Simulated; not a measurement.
# Pd4Ir4, a composed functional: a self-consistent calculation at fixed positions

Program: an electronic-structure code (development build), plane waves with its own PAW datasets. The cell is a known structure type with other elements put in, at an estimated volume. It was generated, and needn't be a real material.

## Input

Lengths are in Å, energies in eV and positions fractional. Keys for the starting density, mixing and convergence are left out.

```yaml
crystal:
  lattice:
    - [4.7325181, 0.0, 0.0]
    - [0.0, 4.7325181, 0.0]
    - [0.0, 0.0, 4.7325181]
  atoms:
    - { symbol: Pd, position: [0.3924, 0.3924, 0.3924] }
    - { symbol: Pd, position: [0.1076, 0.6076, 0.8924] }
    - { symbol: Pd, position: [0.8924, 0.1076, 0.6076] }
    - { symbol: Pd, position: [0.6076, 0.8924, 0.1076] }
    - { symbol: Ir, position: [0.09295, 0.09295, 0.09295] }
    - { symbol: Ir, position: [0.40705, 0.90705, 0.59295] }
    - { symbol: Ir, position: [0.59295, 0.40705, 0.90705] }
    - { symbol: Ir, position: [0.90705, 0.59295, 0.40705] }
kpoints:
  mp_grid: { grid: [4, 4, 4], shift: [0.5, 0.5, 0.5] }
magnetization:
  spin_polarized: false
scf:
  occupations: { method: gaussian, width: 0.0605 }
  lower_state_search: "off"
hamiltonian:
  pseudopotentials: { kind: paw }
  xc: { exchange: r2scan, correlation: pbesol }
basis:
  ecutwfc: 500
```

## Result

- Free energy: -75817.7777 eV per cell, -9477.2222 eV per atom (its zero depends on the PAW datasets)
- Energy extrapolated to zero smearing: -75817.7703 eV per cell
- Valence electrons: 140
- k-points at the start of the run: 4
- Spin: not polarised

Electrons near each atom are the smooth valence density's integral over a sphere (radii in Å: Pd 1.40, Ir 1.40). The spheres may overlap, only waves up to 11 Å⁻¹ are summed, and the values aren't ionic charges.

| Atom | Electrons |
|---|---|
| Pd 1 | 18.01 |
| Pd 2 | 18.01 |
| Pd 3 | 18.01 |
| Pd 4 | 18.01 |
| Ir 5 | 16.35 |
| Ir 6 | 16.35 |
| Ir 7 | 16.35 |
| Ir 8 | 16.35 |

Long-wave Fourier components of the smooth valence density, as its integral over the cell times exp(-iG·r), in electrons:

| h k l | d, Å | Re | Im |
|---|---|---|---|
| 0 1 1 | 3.346 | 0.00 | 4.37 |
| 0 1 -1 | 3.346 | 0.00 | 4.37 |
| 1 0 1 | 3.346 | 0.00 | 4.37 |
| 1 0 -1 | 3.346 | 0.00 | -4.37 |
| 1 1 0 | 3.346 | 0.00 | 4.37 |
| 1 -1 0 | 3.346 | 0.00 | 4.37 |
| 1 1 1 | 2.732 | 0.57 | 16.6 |
| 1 1 -1 | 2.732 | 0.57 | -16.6 |
| 1 -1 1 | 2.732 | 0.57 | -16.6 |
| 1 -1 -1 | 2.732 | 0.57 | 16.6 |
| 0 0 2 | 2.366 | 19.8 | 0.00 |
| 0 2 0 | 2.366 | 19.8 | 0.00 |
| 2 0 0 | 2.366 | 19.8 | 0.00 |
| 0 1 2 | 2.116 | 0.00 | -43.9 |

This state isn't known to be the ground state.
